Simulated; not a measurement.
# MnSiRh, r2SCAN: a self-consistent calculation at fixed positions

Program: an electronic-structure code (development build), plane waves with its own PAW datasets. The cell is a known structure type with other elements put in, at an estimated volume. It was generated, and needn't be a real material.

## Input

Lengths are in Å, energies in eV and positions fractional. Keys for the starting density, mixing and convergence are left out.

```yaml
crystal:
  lattice:
    - [0.0, 2.895839, 2.895839]
    - [2.895839, 0.0, 2.895839]
    - [2.895839, 2.895839, 0.0]
  atoms:
    - { symbol: Mn, position: [0.0, 0.0, 0.0] }
    - { symbol: Si, position: [0.25, 0.25, 0.25] }
    - { symbol: Rh, position: [0.5, 0.5, 0.5] }
kpoints:
  mp_grid: { grid: [5, 5, 5], shift: [0.0, 0.0, 0.0] }
magnetization:
  spin_polarized: false
scf:
  occupations: { method: fermi_dirac }
  lower_state_search: "off"
hamiltonian:
  pseudopotentials: { kind: paw }
  xc: r2scan
basis:
  ecutwfc: 500
```

## Result

- Free energy: -10957.6779 eV per cell, -3652.5593 eV per atom (its zero depends on the PAW datasets)
- Energy extrapolated to zero smearing: -10957.5772 eV per cell
- Valence electrons: 36
- k-points at the start of the run: 10
- Spin: not polarised

Electrons near each atom are the smooth valence density's integral over a sphere (radii in Å: Mn 1.40, Si 1.40, Rh 1.40). The spheres may overlap, only waves up to 11 Å⁻¹ are summed, and the values aren't ionic charges.

| Atom | Electrons |
|---|---|
| Mn 1 | 14.39 |
| Si 2 | 3.72 |
| Rh 3 | 16.27 |

Long-wave Fourier components of the smooth valence density, as the integral over the cell of the density times exp(-iG·r), in electrons:

| h k l | d, Å | Re | Im |
|---|---|---|---|
| 0 1 0 | 3.344 | -0.59 | -1.39 |
| 1 0 0 | 3.344 | -0.59 | -1.39 |
| 0 0 1 | 3.344 | -0.59 | -1.39 |
| 1 1 1 | 3.344 | -0.59 | 1.39 |
| 0 1 1 | 2.896 | 19.5 | 0.00 |
| 1 0 1 | 2.896 | 19.5 | 0.00 |
| 1 1 0 | 2.896 | 19.5 | 0.00 |
| 1 -1 0 | 2.048 | 14.6 | 0.00 |
| 0 1 -1 | 2.048 | 14.6 | 0.00 |
| 1 0 -1 | 2.048 | 14.6 | 0.00 |
| 1 1 2 | 2.048 | 14.6 | 0.00 |
| 1 2 1 | 2.048 | 14.6 | 0.00 |
| 2 1 1 | 2.048 | 14.6 | 0.00 |
| 1 -1 1 | 1.746 | 1.18 | 0.26 |

This state isn't known to be the ground state. Spin polarisation was switched off, and a magnetic state may lie much lower.
